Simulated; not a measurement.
# V2Cl2O2, a composed functional: a self-consistent calculation at fixed positions

Program: an electronic-structure code (development build), plane waves with its own PAW datasets. The cell matches entry 2106692 of the Crystallography Open Database, at 0.977 times its volume per atom.

## Input

Lengths are in Å, energies in eV and positions fractional. Keys for the starting density, mixing and convergence are left out.

```yaml
crystal:
  lattice:
    - [3.75108179, 0.0, 0.0]
    - [0.0, 3.27475395, 0.0]
    - [0.0, 0.0, 7.84948597]
  atoms:
    - { symbol: V, position: [0.0, 0.5, 0.1148], spin: 2.0 }
    - { symbol: V, position: [0.5, 0.0, 0.8852], spin: 2.0 }
    - { symbol: Cl, position: [0.0, 0.0, 0.3279] }
    - { symbol: Cl, position: [0.5, 0.5, 0.6721] }
    - { symbol: O, position: [0.0, 0.0, 0.9542] }
    - { symbol: O, position: [0.5, 0.5, 0.0458] }
kpoints:
  mp_grid: { grid: [5, 6, 3], shift: [0, 0, 0] }
magnetization:
  spin_polarized: true
scf:
  occupations: { method: fermi_dirac }
hamiltonian:
  pseudopotentials: { kind: paw }
  xc: { preset: r2scan0, exx: 0.24 }
basis:
  ecutwfc: 500
```

## Result

- Free energy: -9143.2821 eV per cell, -1523.8804 eV per atom (its zero depends on the PAW datasets)
- Energy extrapolated to zero smearing: -9143.2821 eV per cell
- Valence electrons: 52
- k-points at the start of the run: 24
- Spin: collinear
- Total spin moment of the cell: about 4.0 μB

Electrons near each atom are the smooth valence density's integral over a sphere (radii in Å: V 1.40, Cl 1.28, O 0.95). The spheres may overlap, only waves up to 11 Å⁻¹ are summed, and the values aren't ionic charges. The spin moments are the program's own, from other spheres that don't overlap.

| Atom | Electrons | Spin moment, μB |
|---|---|---|
| V 1 | 12.61 | 1.54 |
| V 2 | 12.61 | 1.54 |
| Cl 3 | 6.33 | 0.01 |
| Cl 4 | 6.33 | 0.01 |
| O 5 | 5.87 | 0.03 |
| O 6 | 5.87 | 0.03 |

Long-wave Fourier components of the smooth valence density, as its integral over the cell times exp(-iG·r), in electrons:

| h k l | d, Å | Re | Im |
|---|---|---|---|
| 0 0 1 | 7.849 | 23.0 | 0.00 |
| 0 0 2 | 3.925 | 5.83 | 0.00 |
| 1 0 1 | 3.385 | 0.00 | -16.2 |
| 1 0 -1 | 3.385 | 0.00 | 16.2 |
| 0 1 1 | 3.022 | 0.00 | 7.05 |
| 0 1 -1 | 3.022 | 0.00 | -7.05 |
| 1 0 2 | 2.712 | 0.00 | -5.73 |
| 1 0 -2 | 2.712 | 0.00 | 5.73 |
| 0 0 3 | 2.616 | 2.62 | 0.00 |
| 0 1 2 | 2.514 | 0.00 | 22.8 |
| 0 1 -2 | 2.514 | 0.00 | -22.8 |
| 1 1 0 | 2.467 | -1.31 | 0.00 |
| 1 -1 0 | 2.467 | -1.31 | 0.00 |
| 1 1 1 | 2.353 | -5.05 | 0.00 |

This state isn't known to be the ground state. A hybrid can settle in a wrong state on a partly filled d or f shell, so these values are doubtful.
